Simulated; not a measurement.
# Co4C4O12, PBE: a self-consistent calculation at fixed positions

Program: an electronic-structure code (development build), plane waves with its own PAW datasets. The cell is a known structure type with other elements put in, at an estimated volume. It was generated, and needn't be a real material.

## Input

Lengths are in Å, energies in eV and positions fractional. Keys for the starting density, mixing and convergence are left out.

```yaml
crystal:
  lattice:
    - [0.0, 8.05432057, 0.0]
    - [4.65016836, 0.0, 0.0]
    - [0.0, -2.68477352, 5.09530269]
  atoms:
    - { symbol: Co, position: [0.0, 0.0, 0.0], spin: 3.0 }
    - { symbol: Co, position: [0.5, 0.5, 0.0], spin: 3.0 }
    - { symbol: Co, position: [0.0, 0.5, 0.5], spin: -3.0 }
    - { symbol: Co, position: [0.5, 0.0, 0.5], spin: -3.0 }
    - { symbol: C, position: [0.25, 0.0, 0.75], spin: 0.0 }
    - { symbol: C, position: [0.75, 0.5, 0.75], spin: 0.0 }
    - { symbol: C, position: [0.25, 0.5, 0.25], spin: 0.0 }
    - { symbol: C, position: [0.75, 0.0, 0.25], spin: 0.0 }
    - { symbol: O, position: [0.25, 0.2745, 0.75], spin: 0.0 }
    - { symbol: O, position: [0.75, 0.7745, 0.75], spin: 0.0 }
    - { symbol: O, position: [0.38725, 0.86275, 0.75], spin: 0.0 }
    - { symbol: O, position: [0.88725, 0.36275, 0.75], spin: 0.0 }
    - { symbol: O, position: [0.11275, 0.86275, 0.75], spin: 0.0 }
    - { symbol: O, position: [0.61275, 0.36275, 0.75], spin: 0.0 }
    - { symbol: O, position: [0.25, 0.2255, 0.25], spin: 0.0 }
    - { symbol: O, position: [0.75, 0.7255, 0.25], spin: 0.0 }
    - { symbol: O, position: [0.11275, 0.63725, 0.25], spin: 0.0 }
    - { symbol: O, position: [0.61275, 0.13725, 0.25], spin: 0.0 }
    - { symbol: O, position: [0.38725, 0.63725, 0.25], spin: 0.0 }
    - { symbol: O, position: [0.88725, 0.13725, 0.25], spin: 0.0 }
kpoints:
  mp_grid: { grid: [3, 4, 4], shift: [0.0, 0.5, 0.0] }
magnetization:
  spin_polarized: true
scf:
  occupations: { method: gaussian, width: 0.2391 }
hamiltonian:
  pseudopotentials: { kind: paw }
  xc: pbe
basis:
  ecutwfc: 420
```

## Result

- Free energy: -28309.5872 eV per cell, -1415.4794 eV per atom (its zero depends on the PAW datasets)
- Energy extrapolated to zero smearing: -28309.5457 eV per cell
- Valence electrons: 156
- k-points at the start of the run: 24
- Spin: collinear
- Total spin moment of the cell: about 0.0 μB

Electrons near each atom are the smooth valence density's integral over a sphere (radii in Å: Co 1.39, C 1.06, O 0.95). The spheres may overlap, only waves up to 11 Å⁻¹ are summed, and the values aren't ionic charges. The spin moments are the program's own, from other spheres that don't overlap.

| Atom | Electrons | Spin moment, μB |
|---|---|---|
| Co 1 | 16.31 | 2.49 |
| Co 2 | 16.31 | 2.49 |
| Co 3 | 16.31 | -2.49 |
| Co 4 | 16.31 | -2.49 |
| C 5 | 6.07 | 0.00 |
| C 6 | 6.07 | 0.00 |
| C 7 | 6.07 | 0.00 |
| C 8 | 6.07 | 0.00 |
| O 9 | 5.99 | 0.00 |
| O 10 | 5.99 | 0.00 |
| O 11 | 5.99 | 0.00 |
| O 12 | 5.99 | 0.00 |
| O 13 | 5.99 | 0.00 |
| O 14 | 5.99 | 0.00 |
| O 15 | 5.99 | 0.00 |
| O 16 | 5.99 | 0.00 |
| O 17 | 5.99 | 0.00 |
| O 18 | 5.99 | 0.00 |
| O 19 | 5.99 | 0.00 |
| O 20 | 5.99 | 0.00 |

Long-wave Fourier components of the smooth valence density, as its integral over the cell times exp(-iG·r), in electrons:

| h k l | d, Å | Re | Im |
|---|---|---|---|
| 1 1 -1 | 3.563 | 30.6 | 0.00 |
| 1 -1 -1 | 3.563 | 30.6 | 0.00 |
| 2 0 0 | 3.563 | 30.6 | 0.00 |
| 1 1 1 | 2.772 | 66.8 | 0.00 |
| 1 -1 1 | 2.772 | 66.8 | 0.00 |
| 2 0 -2 | 2.772 | 66.8 | 0.00 |
| 0 0 2 | 2.548 | -8.40 | 0.00 |
| 0 2 0 | 2.325 | 30.2 | 0.00 |
| 3 1 -1 | 2.325 | 30.2 | 0.00 |
| 3 -1 -1 | 2.325 | 30.2 | 0.00 |
| 0 2 1 | 2.115 | -29.7 | 0.00 |
| 0 2 -1 | 2.115 | 29.7 | 0.00 |
| 3 1 0 | 2.115 | 29.6 | 0.00 |
| 3 -1 0 | 2.115 | -29.6 | 0.00 |

This state isn't known to be the ground state.
